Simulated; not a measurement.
# Nb2Br8, PBE: a self-consistent calculation at fixed positions

Program: an electronic-structure code (development build), plane waves with its own PAW datasets. The cell is strained, with displaced atoms. It was generated, and needn't be a real material.

## Input

Lengths are in Å, energies in eV and positions fractional. Keys for the starting density, mixing and convergence are left out.

```yaml
crystal:
  lattice:
    - [0.004581, 7.002349, 0.087901]
    - [3.926701, -3.441292, 4.342339]
    - [4.526412, 3.446785, -4.563659]
  atoms:
    - { symbol: Nb, position: [0.212637, 0.00447, 0.010266] }
    - { symbol: Nb, position: [0.774557, 0.012071, 0.012835] }
    - { symbol: Br, position: [0.217654, 0.2618, 0.830334] }
    - { symbol: Br, position: [0.774722, 0.736691, 0.179775] }
    - { symbol: Br, position: [0.289822, 0.737533, 0.699289] }
    - { symbol: Br, position: [0.233247, 0.247383, 0.309255] }
    - { symbol: Br, position: [0.691205, 0.255463, 0.319222] }
    - { symbol: Br, position: [0.771198, 0.760888, 0.691549] }
    - { symbol: Br, position: [0.699735, 0.218006, 0.832276] }
    - { symbol: Br, position: [0.303616, 0.772598, 0.17463] }
kpoints:
  mp_grid: { grid: [3, 3, 3], shift: [0.5, 0.0, 0.0] }
magnetization:
  spin_polarized: false
scf:
  occupations: { method: fermi_dirac }
  lower_state_search: "off"
hamiltonian:
  pseudopotentials: { kind: paw }
  xc: pbe
basis:
  ecutwfc: 420
```

## Result

- Free energy: -31378.0177 eV per cell, -3137.8018 eV per atom (its zero depends on the PAW datasets)
- Energy extrapolated to zero smearing: -31378.0108 eV per cell
- Valence electrons: 82
- k-points at the start of the run: 14
- Spin: not polarised

Electrons near each atom are the smooth valence density's integral over a sphere (radii in Å: Nb 1.40, Br 1.40). The spheres may overlap, only waves up to 11 Å⁻¹ are summed, and the values aren't ionic charges.

| Atom | Electrons |
|---|---|
| Nb 1 | 11.44 |
| Nb 2 | 11.45 |
| Br 3 | 6.22 |
| Br 4 | 6.19 |
| Br 5 | 6.11 |
| Br 6 | 6.17 |
| Br 7 | 6.15 |
| Br 8 | 6.12 |
| Br 9 | 6.18 |
| Br 10 | 6.15 |

Long-wave Fourier components of the smooth valence density, as its integral over the cell times exp(-iG·r), in electrons:

| h k l | d, Å | Re | Im |
|---|---|---|---|
| 0 0 1 | 6.444 | 24.1 | -1.55 |
| 0 1 0 | 5.876 | 22.1 | -0.96 |
| 1 0 0 | 5.589 | 0.51 | 0.05 |
| 1 -1 1 | 5.453 | -0.55 | 0.25 |
| 1 0 1 | 5.392 | 3.99 | 0.30 |
| 1 -1 0 | 5.374 | 3.76 | 0.69 |
| 0 1 -1 | 4.487 | 20.2 | 0.18 |
| 0 1 1 | 4.210 | 16.9 | -1.91 |
| 1 0 -1 | 3.585 | 3.05 | -0.69 |
| 1 -1 2 | 3.518 | 3.20 | -0.90 |
| 2 -1 1 | 3.500 | -13.9 | -1.57 |
| 1 -1 -1 | 3.455 | 4.64 | 1.15 |
| 1 0 2 | 3.431 | 4.76 | -0.21 |
| 1 1 0 | 3.384 | 2.42 | 0.68 |

This state isn't known to be the ground state.
